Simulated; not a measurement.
# Ag2Hg2As2S6, a composed functional: a self-consistent calculation at fixed positions

Program: an electronic-structure code (development build), plane waves with its own PAW datasets. The cell matches entry 9000870 of the Crystallography Open Database, at 0.998 times its volume per atom.

## Input

Lengths are in Å, energies in eV and positions fractional. Keys for the starting density, mixing and convergence are left out.

```yaml
crystal:
  lattice:
    - [-7.727909, 0.0, 0.0]
    - [-1.411383, -5.639514, 3.004779]
    - [-1.411383, 5.639514, 3.004779]
  atoms:
    - { symbol: Ag, position: [0.75, 0.9779, 0.0221] }
    - { symbol: Ag, position: [0.25, 0.0221, 0.9779] }
    - { symbol: Hg, position: [0.2109, 0.7083, 0.3415] }
    - { symbol: Hg, position: [0.7109, 0.3415, 0.7083] }
    - { symbol: As, position: [0.7126, 0.6672, 0.3718] }
    - { symbol: As, position: [0.2126, 0.3718, 0.6672] }
    - { symbol: S, position: [0.5786, 0.4229, 0.4407] }
    - { symbol: S, position: [0.0786, 0.4407, 0.4229] }
    - { symbol: S, position: [0.0172, 0.1856, 0.7538] }
    - { symbol: S, position: [0.5172, 0.7538, 0.1856] }
    - { symbol: S, position: [0.5631, 0.0225, 0.7669] }
    - { symbol: S, position: [0.0631, 0.7669, 0.0225] }
kpoints:
  mp_grid: { grid: [3, 4, 4], shift: [0.0, 0.0, 0.0] }
magnetization:
  spin_polarized: false
scf:
  occupations: { method: fermi_dirac }
  lower_state_search: "off"
hamiltonian:
  pseudopotentials: { kind: paw }
  xc:
    exchange: { pbe: { weight: 1.0, kappa: 0.722, mu: 0.2398 } }
    correlation: lda
basis:
  ecutwfc: 420
```

## Result

- Free energy: -58524.2783 eV per cell, -4877.0232 eV per atom (its zero depends on the PAW datasets)
- Energy extrapolated to zero smearing: -58524.2781 eV per cell
- Valence electrons: 144
- k-points at the start of the run: 17
- Spin: not polarised

Electrons near each atom are the smooth valence density's integral over a sphere (radii in Å: Ag 1.40, Hg 1.40, As 1.40, S 1.32). The spheres may overlap, only waves up to 11 Å⁻¹ are summed, and the values aren't ionic charges.

| Atom | Electrons |
|---|---|
| Ag 1 | 18.04 |
| Ag 2 | 18.04 |
| Hg 3 | 18.62 |
| Hg 4 | 18.62 |
| As 5 | 14.16 |
| As 6 | 14.16 |
| S 7 | 5.45 |
| S 8 | 5.45 |
| S 9 | 5.39 |
| S 10 | 5.39 |
| S 11 | 5.44 |
| S 12 | 5.44 |

Long-wave Fourier components of the smooth valence density, as its integral over the cell times exp(-iG·r), in electrons:

| h k l | d, Å | Re | Im |
|---|---|---|---|
| 0 1 -1 | 5.639 | 2.28 | 0.00 |
| 0 0 1 | 5.304 | 2.39 | 4.51 |
| 0 1 0 | 5.304 | 2.39 | 4.51 |
| 1 0 1 | 5.288 | -4.79 | 1.61 |
| 1 1 0 | 5.288 | 4.79 | -1.61 |
| 1 1 -1 | 4.390 | -6.31 | 3.03 |
| 1 -1 1 | 4.390 | 6.31 | -3.03 |
| 1 0 -1 | 3.622 | 6.12 | 0.36 |
| 1 -1 0 | 3.622 | -6.12 | -0.36 |
| 2 0 1 | 3.607 | -4.31 | 11.2 |
| 2 1 0 | 3.607 | -4.31 | 11.2 |
| 2 0 0 | 3.497 | -57.2 | -34.5 |
| 0 1 -2 | 3.187 | 56.0 | 11.9 |
| 0 2 -1 | 3.187 | 56.0 | -11.9 |

This state isn't known to be the ground state.
